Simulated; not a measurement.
# InPrAg2, a composed functional: a self-consistent calculation at fixed positions

Program: an electronic-structure code (development build), plane waves with its own PAW datasets. The cell matches entry 1509648 of the Crystallography Open Database, at 1.002 times its volume per atom.

## Input

Lengths are in Å, energies in eV and positions fractional. Keys for the starting density, mixing and convergence are left out.

```yaml
crystal:
  lattice:
    - [0.0, 3.53945, 3.53945]
    - [3.53945, 0.0, 3.53945]
    - [3.53945, 3.53945, 0.0]
  atoms:
    - { symbol: In, position: [0.0, 0.0, 0.0] }
    - { symbol: Pr, position: [0.5, 0.5, 0.5] }
    - { symbol: Ag, position: [0.25, 0.25, 0.25] }
    - { symbol: Ag, position: [0.75, 0.75, 0.75] }
kpoints:
  mp_grid: { grid: [3, 3, 3], shift: [0, 0, 0] }
magnetization:
  spin_polarized: false
scf:
  occupations: { method: fermi_dirac, width: 0.0529 }
hamiltonian:
  pseudopotentials: { kind: paw }
  xc:
    exchange: pbe
    correlation: pbe
    exx: { coeff: 0.155, omega: 0.156 }
basis:
  ecutwfc: 420
```

## Result

The hybrid ran on the mesh above. Its free energy and density were then corrected to a 5×5×5 mesh, by adding the change that a PBE run showed between the two meshes.

- Free energy: -27721.6514 eV per cell, -6930.4128 eV per atom (its zero depends on the PAW datasets)
- Valence electrons: 64
- k-points at the start of the run: 4
- Spin: not polarised

Electrons near each atom are the smooth valence density's integral over a sphere (radii in Å: In 1.40, Pr 1.40, Ag 1.40). The spheres may overlap, only waves up to 11 Å⁻¹ are summed, and the values aren't ionic charges.

| Atom | Electrons |
|---|---|
| In 1 | 11.45 |
| Pr 2 | 10.39 |
| Ag 3 | 18.12 |
| Ag 4 | 18.12 |

Long-wave Fourier components of the smooth valence density, as its integral over the cell times exp(-iG·r), in electrons:

| h k l | d, Å | Re | Im |
|---|---|---|---|
| 0 0 1 | 4.087 | 1.59 | 0.00 |
| 0 1 0 | 4.087 | 1.59 | 0.00 |
| 1 0 0 | 4.087 | 1.59 | 0.00 |
| 1 1 1 | 4.087 | 1.59 | 0.00 |
| 0 1 1 | 3.539 | -12.7 | 0.00 |
| 1 0 1 | 3.539 | -12.7 | 0.00 |
| 1 1 0 | 3.539 | -12.7 | 0.00 |
| 0 1 -1 | 2.503 | 32.0 | 0.00 |
| 1 0 -1 | 2.503 | 32.0 | 0.00 |
| 1 1 2 | 2.503 | 32.0 | 0.00 |
| 1 -1 0 | 2.503 | 32.0 | 0.00 |
| 1 2 1 | 2.503 | 32.0 | 0.00 |
| 2 1 1 | 2.503 | 32.0 | 0.00 |
| 0 1 2 | 2.134 | 2.27 | 0.00 |

This state isn't known to be the ground state.
